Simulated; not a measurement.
# NdSe, a composed functional: a self-consistent calculation at fixed positions

Program: an electronic-structure code (development build), plane waves with its own PAW datasets. The cell is a known structure type with other elements put in, at an estimated volume. It was generated, and needn't be a real material.

## Input

Lengths are in Å, energies in eV and positions fractional. Keys for the starting density, mixing and convergence are left out.

```yaml
crystal:
  lattice:
    - [0.0, 3.184057, 3.184057]
    - [3.184057, 0.0, 3.184057]
    - [3.184057, 3.184057, 0.0]
  atoms:
    - { symbol: Nd, position: [0.0, 0.0, 0.0] }
    - { symbol: Se, position: [0.5, 0.5, 0.5] }
kpoints:
  mp_grid: { grid: [5, 5, 5], shift: [0.0, 0.0, 0.0] }
magnetization:
  spin_polarized: false
scf:
  occupations: { method: fermi_dirac }
  lower_state_search: "off"
hamiltonian:
  pseudopotentials: { kind: paw }
  xc:
    exchange: { pbe: { weight: 1.0, kappa: 0.828, mu: 0.1751 } }
    correlation: pbesol
basis:
  ecutwfc: 420
```

## Result

- Free energy: -12748.8664 eV per cell, -6374.4332 eV per atom (its zero depends on the PAW datasets)
- Energy extrapolated to zero smearing: -12748.5168 eV per cell
- Valence electrons: 30
- k-points at the start of the run: 10
- Spin: not polarised

Electrons near each atom are the smooth valence density's integral over a sphere (radii in Å: Nd 1.40, Se 1.40). The spheres may overlap, only waves up to 11 Å⁻¹ are summed, and the values aren't ionic charges.

| Atom | Electrons |
|---|---|
| Nd 1 | 11.47 |
| Se 2 | 15.02 |

Long-wave Fourier components of the smooth valence density, as its integral over the cell times exp(-iG·r), in electrons:

| h k l | d, Å | Re | Im |
|---|---|---|---|
| 0 0 1 | 3.677 | -4.12 | 0.00 |
| 0 1 0 | 3.677 | -4.12 | 0.00 |
| 1 0 0 | 3.677 | -4.12 | 0.00 |
| 1 1 1 | 3.677 | -4.12 | 0.00 |
| 0 1 1 | 3.184 | 18.4 | 0.00 |
| 1 0 1 | 3.184 | 18.4 | 0.00 |
| 1 1 0 | 3.184 | 18.4 | 0.00 |
| 0 1 -1 | 2.252 | 12.9 | 0.00 |
| 1 0 -1 | 2.252 | 12.9 | 0.00 |
| 1 1 2 | 2.252 | 12.9 | 0.00 |
| 1 2 1 | 2.252 | 12.9 | 0.00 |
| 1 -1 0 | 2.252 | 12.9 | 0.00 |
| 2 1 1 | 2.252 | 12.9 | 0.00 |
| 0 1 2 | 1.920 | -4.44 | 0.00 |

This state isn't known to be the ground state.
